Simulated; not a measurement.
# Cu4Pd2O8, PBE +U: a self-consistent calculation at fixed positions

Program: an electronic-structure code (development build), plane waves with its own PAW datasets. The cell is a known structure type with other elements put in, at an estimated volume. It was generated, and needn't be a real material.

## Input

Lengths are in Å, energies in eV and positions fractional. Keys for the starting density, mixing and convergence are left out.

```yaml
crystal:
  lattice:
    - [0.0, 4.16290357, 4.16290357]
    - [4.16290357, 0.0, 4.16290357]
    - [4.16290357, 4.16290357, 0.0]
  atoms:
    - { symbol: Cu, position: [0.5, 0.5, 0.5], spin: 1.0 }
    - { symbol: Cu, position: [0.0, 0.5, 0.5], spin: -1.0 }
    - { symbol: Cu, position: [0.5, 0.5, 0.0], spin: 1.0 }
    - { symbol: Cu, position: [0.5, 0.0, 0.5], spin: -1.0 }
    - { symbol: Pd, position: [0.875, 0.875, 0.875], spin: 1.0 }
    - { symbol: Pd, position: [0.125, 0.125, 0.125], spin: -1.0 }
    - { symbol: O, position: [0.25, 0.25, 0.25], spin: 0.0 }
    - { symbol: O, position: [0.25, 0.75, 0.75], spin: 0.0 }
    - { symbol: O, position: [0.25, 0.25, 0.75], spin: 0.0 }
    - { symbol: O, position: [0.75, 0.25, 0.75], spin: 0.0 }
    - { symbol: O, position: [0.75, 0.25, 0.25], spin: 0.0 }
    - { symbol: O, position: [0.75, 0.75, 0.75], spin: 0.0 }
    - { symbol: O, position: [0.25, 0.75, 0.25], spin: 0.0 }
    - { symbol: O, position: [0.75, 0.75, 0.25], spin: 0.0 }
kpoints:
  mp_grid: { grid: [4, 4, 4], shift: [0.0, 0.0, 0.0] }
magnetization:
  spin_polarized: true
scf:
  occupations: { method: fermi_dirac, width: 0.043 }
hamiltonian:
  pseudopotentials: { kind: paw }
  xc: pbe
  hubbard:
    projectors: atomic
    sites:
      - { species: Cu, l: d, u_eff: 2.25 }
      - { species: O, l: p, u_eff: 2.66 }
basis:
  ecutwfc: 420
```

## Result

- Free energy: -44958.7025 eV per cell, -3211.3359 eV per atom (its zero depends on the PAW datasets)
- Energy extrapolated to zero smearing: -44958.6608 eV per cell
- Valence electrons: 160
- k-points at the start of the run: 18
- Spin: collinear
- Total spin moment of the cell: about -0.5 μB

Electrons near each atom are the smooth valence density's integral over a sphere (radii in Å: Cu 1.40, Pd 1.40, O 0.95). The spheres may overlap, only waves up to 11 Å⁻¹ are summed, and the values aren't ionic charges. The spin moments are the program's own, from other spheres that don't overlap.

| Atom | Electrons | Spin moment, μB |
|---|---|---|
| Cu 1 | 18.83 | -0.05 |
| Cu 2 | 18.83 | -0.05 |
| Cu 3 | 18.83 | -0.05 |
| Cu 4 | 18.83 | -0.05 |
| Pd 5 | 18.57 | -0.02 |
| Pd 6 | 18.57 | -0.02 |
| O 7 | 5.72 | -0.02 |
| O 8 | 5.72 | -0.02 |
| O 9 | 5.72 | -0.02 |
| O 10 | 5.72 | -0.02 |
| O 11 | 5.72 | -0.02 |
| O 12 | 5.72 | -0.02 |
| O 13 | 5.72 | -0.02 |
| O 14 | 5.72 | -0.02 |

Long-wave Fourier components of the smooth valence density, as its integral over the cell times exp(-iG·r), in electrons:

| h k l | d, Å | Re | Im |
|---|---|---|---|
| 0 0 1 | 4.807 | -12.8 | 0.00 |
| 0 1 0 | 4.807 | -12.8 | 0.00 |
| 1 0 0 | 4.807 | -12.8 | 0.00 |
| 1 1 1 | 4.807 | 12.8 | 0.00 |
| 0 1 -1 | 2.944 | 22.3 | 0.00 |
| 1 0 -1 | 2.944 | 22.3 | 0.00 |
| 1 1 2 | 2.944 | -22.3 | 0.00 |
| 1 2 1 | 2.944 | -22.3 | 0.00 |
| 1 -1 0 | 2.944 | 22.3 | 0.00 |
| 2 1 1 | 2.944 | -22.3 | 0.00 |
| 0 1 2 | 2.510 | -40.4 | 0.00 |
| 0 2 1 | 2.510 | -40.4 | 0.00 |
| 1 0 2 | 2.510 | -40.4 | 0.00 |
| 1 1 -1 | 2.510 | 40.4 | 0.00 |

This state isn't known to be the ground state.
